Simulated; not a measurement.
# Ir2O6NaOs, a composed functional: a self-consistent calculation at fixed positions

Program: an electronic-structure code (development build), plane waves with its own PAW datasets. The cell is a known structure type with other elements put in, at an estimated volume. It was generated, and needn't be a real material.

## Input

Lengths are in Å, energies in eV and positions fractional. Keys for the starting density, mixing and convergence are left out.

```yaml
crystal:
  lattice:
    - [0.0, 3.72620169, 3.72620169]
    - [3.72620169, 0.0, 3.72620169]
    - [3.72620169, 3.72620169, 0.0]
  atoms:
    - { symbol: Ir, position: [0.25, 0.25, 0.25] }
    - { symbol: Ir, position: [0.75, 0.75, 0.75] }
    - { symbol: O, position: [0.7744, 0.2256, 0.2256] }
    - { symbol: O, position: [0.2256, 0.7744, 0.2256] }
    - { symbol: O, position: [0.2256, 0.7744, 0.7744] }
    - { symbol: O, position: [0.7744, 0.2256, 0.7744] }
    - { symbol: O, position: [0.2256, 0.2256, 0.7744] }
    - { symbol: O, position: [0.7744, 0.7744, 0.2256] }
    - { symbol: Na, position: [0.5, 0.5, 0.5] }
    - { symbol: Os, position: [0.0, 0.0, 0.0] }
kpoints:
  mp_grid: { grid: [4, 4, 4], shift: [0.0, 0.0, 0.0] }
magnetization:
  spin_polarized: false
scf:
  occupations: { method: fermi_dirac, width: 0.0353 }
  lower_state_search: "off"
hamiltonian:
  pseudopotentials: { kind: paw }
  xc: { exchange: rpbe, correlation: pbe }
basis:
  ecutwfc: 420
```

## Result

- Free energy: -40175.1890 eV per cell, -4017.5189 eV per atom (its zero depends on the PAW datasets)
- Energy extrapolated to zero smearing: -40175.1607 eV per cell
- Valence electrons: 95
- k-points at the start of the run: 8
- Spin: not polarised

Electrons near each atom are the smooth valence density's integral over a sphere (radii in Å: Ir 1.40, O 0.95, Na 1.40, Os 1.40). The spheres may overlap, only waves up to 11 Å⁻¹ are summed, and the values aren't ionic charges.

| Atom | Electrons |
|---|---|
| Ir 1 | 15.33 |
| Ir 2 | 15.33 |
| O 3 | 5.92 |
| O 4 | 5.92 |
| O 5 | 5.92 |
| O 6 | 5.92 |
| O 7 | 5.92 |
| O 8 | 5.92 |
| Na 9 | 9.45 |
| Os 10 | 19.62 |

Long-wave Fourier components of the smooth valence density, as its integral over the cell times exp(-iG·r), in electrons:

| h k l | d, Å | Re | Im |
|---|---|---|---|
| 0 0 1 | 4.303 | 8.65 | 0.00 |
| 0 1 0 | 4.303 | 8.65 | 0.00 |
| 1 0 0 | 4.303 | 8.65 | 0.00 |
| 1 1 1 | 4.303 | 8.65 | 0.00 |
| 0 1 1 | 3.726 | 4.71 | 0.00 |
| 1 0 1 | 3.726 | 4.71 | 0.00 |
| 1 1 0 | 3.726 | 4.71 | 0.00 |
| 0 1 -1 | 2.635 | 23.9 | 0.00 |
| 1 0 -1 | 2.635 | 23.9 | 0.00 |
| 1 1 2 | 2.635 | 23.9 | 0.00 |
| 1 -1 0 | 2.635 | 23.9 | 0.00 |
| 1 2 1 | 2.635 | 23.9 | 0.00 |
| 2 1 1 | 2.635 | 23.9 | 0.00 |
| 0 1 2 | 2.247 | -0.53 | 0.00 |

This state isn't known to be the ground state.
